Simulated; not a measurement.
# Tl2Br2, a composed functional +U: a self-consistent calculation at fixed positions

Program: an electronic-structure code (development build), plane waves with its own PAW datasets. The cell is strained, with displaced atoms. It was generated, and needn't be a real material.

## Input

Lengths are in Å, energies in eV and positions fractional. Keys for the starting density, mixing and convergence are left out.

```yaml
crystal:
  lattice:
    - [3.990031, -0.02222, -4.049452]
    - [-0.001511, 4.013468, 0.020709]
    - [4.019291, 0.019198, 4.078712]
  atoms:
    - { symbol: Tl, position: [0.98911, 0.942174, 0.044917] }
    - { symbol: Tl, position: [0.485343, 0.010846, 0.534256] }
    - { symbol: Br, position: [0.030657, 0.496743, 0.523228] }
    - { symbol: Br, position: [0.483885, 0.431905, 0.986509] }
kpoints:
  mp_grid: { grid: [3, 5, 3], shift: [0.5, 0.5, 0.5] }
magnetization:
  spin_polarized: false
scf:
  occupations: { method: gaussian, width: 0.012 }
  lower_state_search: "off"
hamiltonian:
  pseudopotentials: { kind: paw }
  xc: { exchange: rpbe, correlation: pbe }
  hubbard:
    projectors: all-electron-ortho-atomic
    sites: [{ species: Br, l: p, u_eff: 5.77 }]
basis:
  ecutwfc: 420
```

## Result

- Free energy: -28497.7093 eV per cell, -7124.4273 eV per atom (its zero depends on the PAW datasets)
- Energy extrapolated to zero smearing: -28497.7093 eV per cell
- Valence electrons: 40
- k-points at the start of the run: 23
- Spin: not polarised

Electrons near each atom are the smooth valence density's integral over a sphere (radii in Å: Tl 1.40, Br 1.40). The spheres may overlap, only waves up to 11 Å⁻¹ are summed, and the values aren't ionic charges.

| Atom | Electrons |
|---|---|
| Tl 1 | 11.09 |
| Tl 2 | 11.11 |
| Br 3 | 6.21 |
| Br 4 | 6.21 |

Eigenvalues of the Hubbard occupation matrices (for one spin):

- Br 3 4p: 0.93 0.93 0.93
- Br 4 4p: 0.92 0.93 0.93

Long-wave Fourier components of the smooth valence density, as its integral over the cell times exp(-iG·r), in electrons:

| h k l | d, Å | Re | Im |
|---|---|---|---|
| 0 0 1 | 5.726 | -0.15 | 0.62 |
| 1 0 0 | 5.684 | -0.07 | -1.89 |
| 1 0 -1 | 4.064 | 7.75 | 5.83 |
| 0 1 0 | 4.013 | 8.48 | 0.59 |
| 1 0 1 | 4.005 | 8.72 | -2.28 |
| 0 1 1 | 3.297 | 0.69 | 0.56 |
| 1 -1 0 | 3.291 | -0.34 | -3.75 |
| 0 1 -1 | 3.276 | -1.28 | 2.83 |
| 1 1 0 | 3.267 | -1.11 | 5.29 |
| 1 -1 -1 | 2.870 | 18.0 | 1.04 |
| 0 0 2 | 2.863 | 16.8 | -6.56 |
| 2 0 0 | 2.842 | 18.0 | 1.61 |
| 1 1 -1 | 2.841 | 16.3 | 6.88 |
| 1 -1 1 | 2.836 | 17.0 | -5.48 |

This state isn't known to be the ground state.
